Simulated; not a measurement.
# Yb4Ir4Pd4, a composed functional: a self-consistent calculation at fixed positions

Program: an electronic-structure code (development build), plane waves with its own PAW datasets. The cell is a known structure type with other elements put in, at an estimated volume. It was generated, and needn't be a real material.

## Input

Lengths are in Å, energies in eV and positions fractional. Keys for the starting density, mixing and convergence are left out.

```yaml
crystal:
  lattice:
    - [6.763893, 0.0, 0.0]
    - [0.0, 3.931945, 0.0]
    - [0.0, 0.0, 7.76416]
  atoms:
    - { symbol: Yb, position: [0.02392, 0.25, 0.67861] }
    - { symbol: Yb, position: [0.47608, 0.75, 0.17861] }
    - { symbol: Yb, position: [0.52392, 0.25, 0.82139] }
    - { symbol: Yb, position: [0.97608, 0.75, 0.32139] }
    - { symbol: Ir, position: [0.1388, 0.25, 0.0571] }
    - { symbol: Ir, position: [0.3612, 0.75, 0.5571] }
    - { symbol: Ir, position: [0.6388, 0.25, 0.4429] }
    - { symbol: Ir, position: [0.8612, 0.75, 0.9429] }
    - { symbol: Pd, position: [0.2741, 0.25, 0.3768] }
    - { symbol: Pd, position: [0.2259, 0.75, 0.8768] }
    - { symbol: Pd, position: [0.7741, 0.25, 0.1232] }
    - { symbol: Pd, position: [0.7259, 0.75, 0.6232] }
kpoints:
  mp_grid: { grid: [3, 5, 3], shift: [0.0, 0.5, 0.5] }
magnetization:
  spin_polarized: false
scf:
  occupations: { method: methfessel_paxton, width: 0.0198 }
  lower_state_search: "off"
hamiltonian:
  pseudopotentials: { kind: paw }
  xc: { exchange: pbe, correlation: lyp }
basis:
  ecutwfc: 420
```

## Result

- Free energy: -130703.5652 eV per cell, -10891.9638 eV per atom (its zero depends on the PAW datasets)
- Energy extrapolated to zero smearing: -130703.5651 eV per cell
- Valence electrons: 236
- k-points at the start of the run: 12
- Spin: not polarised

Electrons near each atom are the smooth valence density's integral over a sphere (radii in Å: Yb 1.40, Ir 1.40, Pd 1.40). The spheres may overlap, only waves up to 11 Å⁻¹ are summed, and the values aren't ionic charges.

| Atom | Electrons |
|---|---|
| Yb 1 | 22.25 |
| Yb 2 | 22.25 |
| Yb 3 | 22.25 |
| Yb 4 | 22.25 |
| Ir 5 | 16.18 |
| Ir 6 | 16.18 |
| Ir 7 | 16.18 |
| Ir 8 | 16.18 |
| Pd 9 | 17.80 |
| Pd 10 | 17.80 |
| Pd 11 | 17.80 |
| Pd 12 | 17.80 |

Long-wave Fourier components of the smooth valence density, as its integral over the cell times exp(-iG·r), in electrons:

| h k l | d, Å | Re | Im |
|---|---|---|---|
| 1 0 1 | 5.100 | 5.01 | 0.00 |
| 1 0 -1 | 5.100 | 5.01 | 0.00 |
| 0 0 2 | 3.882 | -8.72 | 0.00 |
| 0 1 1 | 3.508 | 12.0 | 0.00 |
| 0 1 -1 | 3.508 | -12.0 | 0.00 |
| 2 0 0 | 3.382 | 10.8 | 0.00 |
| 1 0 2 | 3.367 | 19.5 | 0.00 |
| 1 0 -2 | 3.367 | -19.5 | 0.00 |
| 1 1 1 | 3.114 | 8.55 | 0.00 |
| 1 1 -1 | 3.114 | 8.55 | 0.00 |
| 1 -1 1 | 3.114 | -8.55 | 0.00 |
| 1 -1 -1 | 3.114 | -8.55 | 0.00 |
| 2 0 1 | 3.101 | 13.6 | 0.00 |
| 2 0 -1 | 3.101 | -13.6 | 0.00 |

This state isn't known to be the ground state.
